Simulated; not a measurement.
# B3P2Gd2, r2SCAN: a self-consistent calculation at fixed positions

Program: an electronic-structure code (development build), plane waves with its own PAW datasets. The cell is a known structure type with other elements put in, then strained and with its atoms displaced. It was generated, and needn't be a real material.

## Input

Lengths are in Å, energies in eV and positions fractional. Keys for the starting density, mixing and convergence are left out.

```yaml
crystal:
  lattice:
    - [3.750778, 0.047506, -0.041006]
    - [1.779366, -7.301451, 0.021766]
    - [0.043728, 0.0223, -3.912173]
  atoms:
    - { symbol: B, position: [0.973884, 0.997322, 0.021657] }
    - { symbol: P, position: [0.090124, 0.795231, 0.020874] }
    - { symbol: P, position: [0.83838, 0.226837, 0.024799] }
    - { symbol: B, position: [0.26806, 0.574406, 0.003656] }
    - { symbol: B, position: [0.745347, 0.461918, 0.967781] }
    - { symbol: Gd, position: [0.354503, 0.287939, 0.446157] }
    - { symbol: Gd, position: [0.666655, 0.735773, 0.504342] }
kpoints:
  mp_grid: { grid: [5, 3, 5], shift: [0.0, 0.0, 0.0] }
magnetization:
  spin_polarized: true
scf:
  occupations: { method: gaussian, width: 0.2235 }
hamiltonian:
  pseudopotentials: { kind: paw }
  xc: r2scan
basis:
  ecutwfc: 500
```

## Result

- Free energy: -20678.1926 eV per cell, -2954.0275 eV per atom (its zero depends on the PAW datasets)
- Energy extrapolated to zero smearing: -20678.1605 eV per cell
- Valence electrons: 55
- k-points at the start of the run: 38
- Spin: collinear
- Total spin moment of the cell: about 0.1 μB

Electrons near each atom are the smooth valence density's integral over a sphere (radii in Å: B 1.15, P 1.39, Gd 1.40). The spheres may overlap, only waves up to 11 Å⁻¹ are summed, and the values aren't ionic charges. The spin moments are the program's own, from other spheres that don't overlap.

| Atom | Electrons | Spin moment, μB |
|---|---|---|
| B 1 | 3.71 | 0.00 |
| P 2 | 6.11 | 0.01 |
| P 3 | 5.74 | -0.01 |
| B 4 | 3.23 | 0.01 |
| B 5 | 3.07 | 0.00 |
| Gd 6 | 15.94 | 6.90 |
| Gd 7 | 15.89 | -6.94 |

Long-wave Fourier components of the smooth valence density, as its integral over the cell times exp(-iG·r), in electrons:

| h k l | d, Å | Re | Im |
|---|---|---|---|
| 0 1 0 | 7.323 | -5.77 | 0.86 |
| 0 0 1 | 3.911 | -13.2 | -4.64 |
| 0 2 0 | 3.662 | -22.7 | 3.49 |
| 1 0 0 | 3.655 | -8.30 | 2.05 |
| 1 1 0 | 3.610 | -9.77 | 3.28 |
| 0 1 -1 | 3.466 | 7.44 | -0.75 |
| 0 1 1 | 3.434 | -0.73 | -0.36 |
| 1 -1 0 | 3.011 | 17.8 | -0.31 |
| 1 2 0 | 2.937 | 14.2 | -2.76 |
| 1 0 1 | 2.703 | 10.2 | 0.78 |
| 0 2 -1 | 2.688 | 16.1 | -5.38 |
| 1 1 1 | 2.677 | 20.5 | 0.27 |
| 0 2 1 | 2.658 | 18.7 | 0.57 |
| 1 0 -1 | 2.639 | 15.4 | -1.93 |

This state isn't known to be the ground state.
